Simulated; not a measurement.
# Th2TeN2, a composed functional: a self-consistent calculation at fixed positions

Program: an electronic-structure code (development build), plane waves with its own PAW datasets. The cell is strained, with displaced atoms. It was generated, and needn't be a real material.

## Input

Lengths are in Å, energies in eV and positions fractional. Keys for the starting density, mixing and convergence are left out.

```yaml
crystal:
  lattice:
    - [0.067106, 4.074996, 0.029701]
    - [4.196814, 0.067106, -0.068946]
    - [2.241545, 2.023842, -6.401339]
  atoms:
    - { symbol: Th, position: [0.388492, 0.342923, 0.302982] }
    - { symbol: Th, position: [0.571448, 0.657139, 0.705491] }
    - { symbol: Te, position: [0.943619, 0.01777, 0.987027] }
    - { symbol: "N", position: [0.186847, 0.77019, 0.533104] }
    - { symbol: "N", position: [0.713885, 0.268784, 0.535518] }
kpoints:
  mp_grid: { grid: [3, 3, 2], shift: [0, 0, 0] }
magnetization:
  spin_polarized: false
scf:
  occupations: { method: cold, width: 0.0281 }
hamiltonian:
  pseudopotentials: { kind: paw }
  xc:
    exchange: pbe
    correlation: pbe
    exx: { coeff: 0.453, omega: 0.257 }
basis:
  ecutwfc: 420
```

## Result

The hybrid ran on the mesh above. Its free energy and density were then corrected to a 5×5×3 mesh, by adding the change that a PBE run showed between the two meshes.

- Free energy: -34239.4671 eV per cell, -6847.8934 eV per atom (its zero depends on the PAW datasets)
- Valence electrons: 50
- k-points at the start of the run: 10
- Spin: not polarised

Electrons near each atom are the smooth valence density's integral over a sphere (radii in Å: Th 1.40, Te 1.40, N 1.02). The spheres may overlap, only waves up to 11 Å⁻¹ are summed, and the values aren't ionic charges.

| Atom | Electrons |
|---|---|
| Th 1 | 8.43 |
| Th 2 | 8.67 |
| Te 3 | 14.26 |
| N 4 | 4.96 |
| N 5 | 4.93 |

Long-wave Fourier components of the smooth valence density, as its integral over the cell times exp(-iG·r), in electrons:

| h k l | d, Å | Re | Im |
|---|---|---|---|
| 0 0 1 | 6.378 | -0.89 | 3.42 |
| 0 1 1 | 4.024 | 4.19 | -0.24 |
| 0 1 0 | 3.944 | 5.11 | -1.22 |
| 1 0 0 | 3.898 | 1.78 | 3.05 |
| 1 0 1 | 3.863 | 6.68 | 4.41 |
| 0 0 2 | 3.189 | 9.65 | -1.18 |
| 0 1 2 | 3.038 | 16.8 | 0.05 |
| 1 1 1 | 2.971 | 8.81 | 3.87 |
| 1 0 -1 | 2.965 | 14.2 | 3.25 |
| 0 1 -1 | 2.936 | 16.0 | -1.53 |
| 1 0 2 | 2.919 | 15.8 | 4.97 |
| 1 -1 0 | 2.875 | 8.16 | 1.94 |
| 1 1 2 | 2.706 | 10.6 | 1.58 |
| 1 1 0 | 2.680 | 14.5 | 3.18 |

This state isn't known to be the ground state.
